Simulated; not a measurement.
# Tl2, PBEsol: a self-consistent calculation at fixed positions

Program: an electronic-structure code (development build), plane waves with its own PAW datasets. The cell is a known structure type with other elements put in, at an estimated volume. It was generated, and needn't be a real material.

## Input

Lengths are in Å, energies in eV and positions fractional. Keys for the starting density, mixing and convergence are left out.

```yaml
crystal:
  lattice:
    - [3.394947, 0.0, 0.0]
    - [-1.697474, 2.940112, 0.0]
    - [0.0, 0.0, 5.453378]
  atoms:
    - { symbol: Tl, position: [0.3333, 0.6667, 0.25] }
    - { symbol: Tl, position: [0.6666, 0.3333, 0.75] }
kpoints:
  mp_grid: { grid: [6, 6, 4], shift: [0.0, 0.0, 0.0] }
magnetization:
  spin_polarized: false
scf:
  occupations: { method: fermi_dirac }
  lower_state_search: "off"
hamiltonian:
  pseudopotentials: { kind: paw }
  xc: pbesol
basis:
  ecutwfc: 420
```

## Result

- Free energy: -22591.3304 eV per cell, -11295.6652 eV per atom (its zero depends on the PAW datasets)
- Energy extrapolated to zero smearing: -22591.3149 eV per cell
- Valence electrons: 26
- k-points at the start of the run: 39
- Spin: not polarised

Electrons near each atom are the smooth valence density's integral over a sphere (radii in Å: Tl 1.40). The spheres may overlap, only waves up to 11 Å⁻¹ are summed, and the values aren't ionic charges.

| Atom | Electrons |
|---|---|
| Tl 1 | 11.26 |
| Tl 2 | 11.26 |

Long-wave Fourier components of the smooth valence density, as its integral over the cell times exp(-iG·r), in electrons:

| h k l | d, Å | Re | Im |
|---|---|---|---|
| 0 1 0 | 2.940 | -6.74 | 0.00 |
| 1 0 0 | 2.940 | -6.74 | 0.00 |
| 1 -1 0 | 2.940 | -6.74 | 0.00 |
| 0 0 2 | 2.727 | -12.3 | 0.00 |
| 0 1 1 | 2.588 | 9.97 | 0.00 |
| 0 1 -1 | 2.588 | -9.97 | 0.00 |
| 1 0 1 | 2.588 | -9.97 | 0.00 |
| 1 0 -1 | 2.588 | 9.97 | 0.00 |
| 1 -1 1 | 2.588 | 9.97 | 0.00 |
| 1 -1 -1 | 2.588 | -9.97 | 0.00 |
| 0 1 2 | 1.999 | 3.80 | 0.00 |
| 0 1 -2 | 1.999 | 3.80 | 0.00 |
| 1 0 2 | 1.999 | 3.80 | 0.00 |
| 1 0 -2 | 1.999 | 3.80 | 0.00 |

This state isn't known to be the ground state.
